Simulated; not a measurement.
# Pd4Lu4Pb2, PBE: a self-consistent calculation at fixed positions

Program: an electronic-structure code (development build), plane waves with its own PAW datasets. The cell is strained, with displaced atoms. It was generated, and needn't be a real material.

## Input

Lengths are in Å, energies in eV and positions fractional. Keys for the starting density, mixing and convergence are left out.

```yaml
crystal:
  lattice:
    - [7.917135, 0.188497, -0.051971]
    - [0.188497, 7.50256, -0.152205]
    - [-0.024049, -0.070432, 3.646346]
  atoms:
    - { symbol: Pd, position: [0.367948, 0.868443, 0.031417] }
    - { symbol: Pd, position: [0.136569, 0.379506, 0.980853] }
    - { symbol: Pd, position: [0.630548, 0.126797, 0.03973] }
    - { symbol: Pd, position: [0.870121, 0.633149, 0.03138] }
    - { symbol: Lu, position: [0.172889, 0.667429, 0.496223] }
    - { symbol: Lu, position: [0.337641, 0.173472, 0.495713] }
    - { symbol: Lu, position: [0.83701, 0.328516, 0.515395] }
    - { symbol: Lu, position: [0.660388, 0.827547, 0.491878] }
    - { symbol: Pb, position: [0.012754, 0.993208, 0.992428] }
    - { symbol: Pb, position: [0.497493, 0.484165, 0.019101] }
kpoints:
  mp_grid: { grid: [3, 3, 5], shift: [0.5, 0.0, 0.5] }
magnetization:
  spin_polarized: false
scf:
  occupations: { method: fermi_dirac }
  lower_state_search: "off"
hamiltonian:
  pseudopotentials: { kind: paw }
  xc: pbe
basis:
  ecutwfc: 420
```

## Result

- Free energy: -110641.7434 eV per cell, -11064.1743 eV per atom (its zero depends on the PAW datasets)
- Energy extrapolated to zero smearing: -110641.6758 eV per cell
- Valence electrons: 200
- k-points at the start of the run: 23
- Spin: not polarised

Electrons near each atom are the smooth valence density's integral over a sphere (radii in Å: Pd 1.40, Lu 1.40, Pb 1.40). The spheres may overlap, only waves up to 11 Å⁻¹ are summed, and the values aren't ionic charges.

| Atom | Electrons |
|---|---|
| Pd 1 | 17.41 |
| Pd 2 | 17.42 |
| Pd 3 | 17.40 |
| Pd 4 | 17.39 |
| Lu 5 | 22.90 |
| Lu 6 | 22.91 |
| Lu 7 | 22.83 |
| Lu 8 | 22.89 |
| Pb 9 | 12.11 |
| Pb 10 | 12.14 |

Long-wave Fourier components of the smooth valence density, as its integral over the cell times exp(-iG·r), in electrons:

| h k l | d, Å | Re | Im |
|---|---|---|---|
| 1 0 0 | 7.910 | -2.02 | -2.66 |
| 0 1 0 | 7.492 | -1.17 | 0.22 |
| 1 1 0 | 5.576 | -27.5 | 2.30 |
| 1 -1 0 | 5.312 | -28.3 | 0.15 |
| 2 0 0 | 3.955 | -23.6 | -0.08 |
| 0 2 0 | 3.746 | -26.0 | 2.20 |
| 0 0 1 | 3.644 | -5.53 | -7.72 |
| 2 1 0 | 3.570 | 22.4 | -2.96 |
| 1 2 0 | 3.451 | -13.0 | -2.76 |
| 2 -1 0 | 3.429 | -18.1 | -0.45 |
| 0 1 -1 | 3.329 | -4.38 | 3.90 |
| 1 0 -1 | 3.324 | -0.60 | -6.61 |
| 1 -2 0 | 3.324 | 16.9 | -1.04 |
| 1 0 1 | 3.295 | 3.22 | 5.27 |

This state isn't known to be the ground state.
